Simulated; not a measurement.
# F6Hg3LuBa2, r2SCAN: a self-consistent calculation at fixed positions

Program: an electronic-structure code (development build), plane waves with its own PAW datasets. The cell is a known structure type with other elements put in, at an estimated volume. It was generated, and needn't be a real material.

## Input

Lengths are in Å, energies in eV and positions fractional. Keys for the starting density, mixing and convergence are left out.

```yaml
crystal:
  lattice:
    - [4.148538, 0.0, 0.0]
    - [0.0, 4.148538, 0.0]
    - [0.0, 0.0, 12.79274]
  atoms:
    - { symbol: F, position: [0.0, 0.0, 0.1521] }
    - { symbol: F, position: [0.0, 0.0, 0.8479] }
    - { symbol: Hg, position: [0.0, 0.0, 0.3636] }
    - { symbol: Hg, position: [0.0, 0.0, 0.6364] }
    - { symbol: Lu, position: [0.5, 0.5, 0.5] }
    - { symbol: Ba, position: [0.5, 0.5, 0.1957] }
    - { symbol: Ba, position: [0.5, 0.5, 0.8043] }
    - { symbol: Hg, position: [0.0, 0.0, 0.0] }
    - { symbol: F, position: [0.0, 0.5, 0.3816] }
    - { symbol: F, position: [0.5, 0.0, 0.3816] }
    - { symbol: F, position: [0.0, 0.5, 0.6184] }
    - { symbol: F, position: [0.5, 0.0, 0.6184] }
kpoints:
  mp_grid: { grid: [4, 4, 2], shift: [0.0, 0.0, 0.0] }
magnetization:
  spin_polarized: false
scf:
  occupations: { method: fermi_dirac }
  lower_state_search: "off"
hamiltonian:
  pseudopotentials: { kind: paw }
  xc: r2scan
basis:
  ecutwfc: 500
```

## Result

- Free energy: -73012.1140 eV per cell, -6084.3428 eV per atom (its zero depends on the PAW datasets)
- Energy extrapolated to zero smearing: -73012.0057 eV per cell
- Valence electrons: 147
- k-points at the start of the run: 12
- Spin: not polarised

Electrons near each atom are the smooth valence density's integral over a sphere (radii in Å: F 0.96, Hg 1.40, Lu 1.40, Ba 1.40). The spheres may overlap, only waves up to 11 Å⁻¹ are summed, and the values aren't ionic charges.

| Atom | Electrons |
|---|---|
| F 1 | 6.78 |
| F 2 | 6.78 |
| Hg 3 | 19.05 |
| Hg 4 | 19.05 |
| Lu 5 | 22.68 |
| Ba 6 | 7.33 |
| Ba 7 | 7.33 |
| Hg 8 | 18.94 |
| F 9 | 6.82 |
| F 10 | 6.82 |
| F 11 | 6.82 |
| F 12 | 6.82 |

Long-wave Fourier components of the smooth valence density, as its integral over the cell times exp(-iG·r), in electrons:

| h k l | d, Å | Re | Im |
|---|---|---|---|
| 0 0 1 | 12.793 | -36.4 | 0.00 |
| 0 0 2 | 6.396 | 21.5 | 0.00 |
| 0 0 3 | 4.264 | 16.1 | 0.00 |
| 0 1 0 | 4.149 | 28.2 | 0.00 |
| 1 0 0 | 4.149 | 28.2 | 0.00 |
| 0 1 1 | 3.946 | 18.3 | 0.00 |
| 0 1 -1 | 3.946 | 18.3 | 0.00 |
| 1 0 1 | 3.946 | 18.3 | 0.00 |
| 1 0 -1 | 3.946 | 18.3 | 0.00 |
| 0 1 2 | 3.481 | -5.85 | 0.00 |
| 0 1 -2 | 3.481 | -5.85 | 0.00 |
| 1 0 2 | 3.481 | -5.85 | 0.00 |
| 1 0 -2 | 3.481 | -5.85 | 0.00 |
| 0 0 4 | 3.198 | -23.3 | 0.00 |

This state isn't known to be the ground state.
